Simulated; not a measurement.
# Cr2Sr4N6, PBE +U: a self-consistent calculation at fixed positions

Program: an electronic-structure code (development build), plane waves with its own PAW datasets. The cell is a known structure type with other elements put in, at an estimated volume. It was generated, and needn't be a real material.

## Input

Lengths are in Å, energies in eV and positions fractional. Keys for the starting density, mixing and convergence are left out.

```yaml
crystal:
  lattice:
    - [5.829995, 0.0, 0.0]
    - [2.633911, 5.392911, 0.0]
    - [2.485982, 0.993192, 6.07609]
  atoms:
    - { symbol: Cr, position: [0.14697, 0.44012, 0.80981] }
    - { symbol: Cr, position: [0.85303, 0.55988, 0.19019] }
    - { symbol: Sr, position: [0.58797, 0.68437, 0.67601] }
    - { symbol: Sr, position: [0.41203, 0.31563, 0.32399] }
    - { symbol: Sr, position: [0.15483, 0.95071, 0.19622] }
    - { symbol: Sr, position: [0.84517, 0.04929, 0.80378] }
    - { symbol: "N", position: [0.3941, 0.1319, 0.7533] }
    - { symbol: "N", position: [0.6059, 0.8681, 0.2467] }
    - { symbol: "N", position: [0.0949, 0.6718, 0.5725] }
    - { symbol: "N", position: [0.9051, 0.3282, 0.4275] }
    - { symbol: "N", position: [0.1901, 0.604, 0.0074] }
    - { symbol: "N", position: [0.8099, 0.396, 0.9926] }
kpoints:
  mp_grid: { grid: [4, 4, 3], shift: [0.5, 0.5, 0.0] }
magnetization:
  spin_polarized: false
scf:
  occupations: { method: fermi_dirac }
  lower_state_search: "off"
hamiltonian:
  pseudopotentials: { kind: paw }
  xc: pbe
  hubbard:
    projectors: all-electron-ortho-atomic
    sites: [{ species: Cr, l: d, u_eff: 6.39 }]
basis:
  ecutwfc: 420
```

## Result

- Free energy: -23231.5826 eV per cell, -1935.9652 eV per atom (its zero depends on the PAW datasets)
- Energy extrapolated to zero smearing: -23231.5824 eV per cell
- Valence electrons: 98
- k-points at the start of the run: 24
- Spin: not polarised

Electrons near each atom are the smooth valence density's integral over a sphere (radii in Å: Cr 1.40, Sr 1.40, N 1.02). The spheres may overlap, only waves up to 11 Å⁻¹ are summed, and the values aren't ionic charges.

| Atom | Electrons |
|---|---|
| Cr 1 | 14.60 |
| Cr 2 | 14.60 |
| Sr 3 | 8.15 |
| Sr 4 | 8.15 |
| Sr 5 | 8.13 |
| Sr 6 | 8.13 |
| N 7 | 4.80 |
| N 8 | 4.80 |
| N 9 | 4.82 |
| N 10 | 4.82 |
| N 11 | 4.80 |
| N 12 | 4.80 |

Eigenvalues of the Hubbard occupation matrices (for one spin):

- Cr 1 3d: 0.34 0.37 0.45 0.49 0.74
- Cr 2 3d: 0.34 0.37 0.45 0.49 0.74

Long-wave Fourier components of the smooth valence density, as its integral over the cell times exp(-iG·r), in electrons:

| h k l | d, Å | Re | Im |
|---|---|---|---|
| 0 0 1 | 6.076 | 8.33 | 0.00 |
| 0 1 0 | 5.322 | -19.5 | 0.00 |
| 1 0 0 | 5.023 | 13.7 | 0.00 |
| 1 1 1 | 4.672 | -13.1 | 0.00 |
| 1 1 0 | 4.599 | -16.1 | 0.00 |
| 1 0 1 | 4.559 | 16.5 | 0.00 |
| 0 1 1 | 4.368 | -0.21 | 0.00 |
| 0 1 -1 | 3.717 | -8.19 | 0.00 |
| 1 0 -1 | 3.424 | -0.23 | 0.00 |
| 1 1 2 | 3.186 | 4.23 | 0.00 |
| 1 -1 0 | 3.122 | -7.43 | 0.00 |
| 1 1 -1 | 3.117 | 8.65 | 0.00 |
| 0 0 2 | 3.038 | -22.4 | 0.00 |
| 1 0 2 | 3.004 | 9.78 | 0.00 |

This state isn't known to be the ground state.
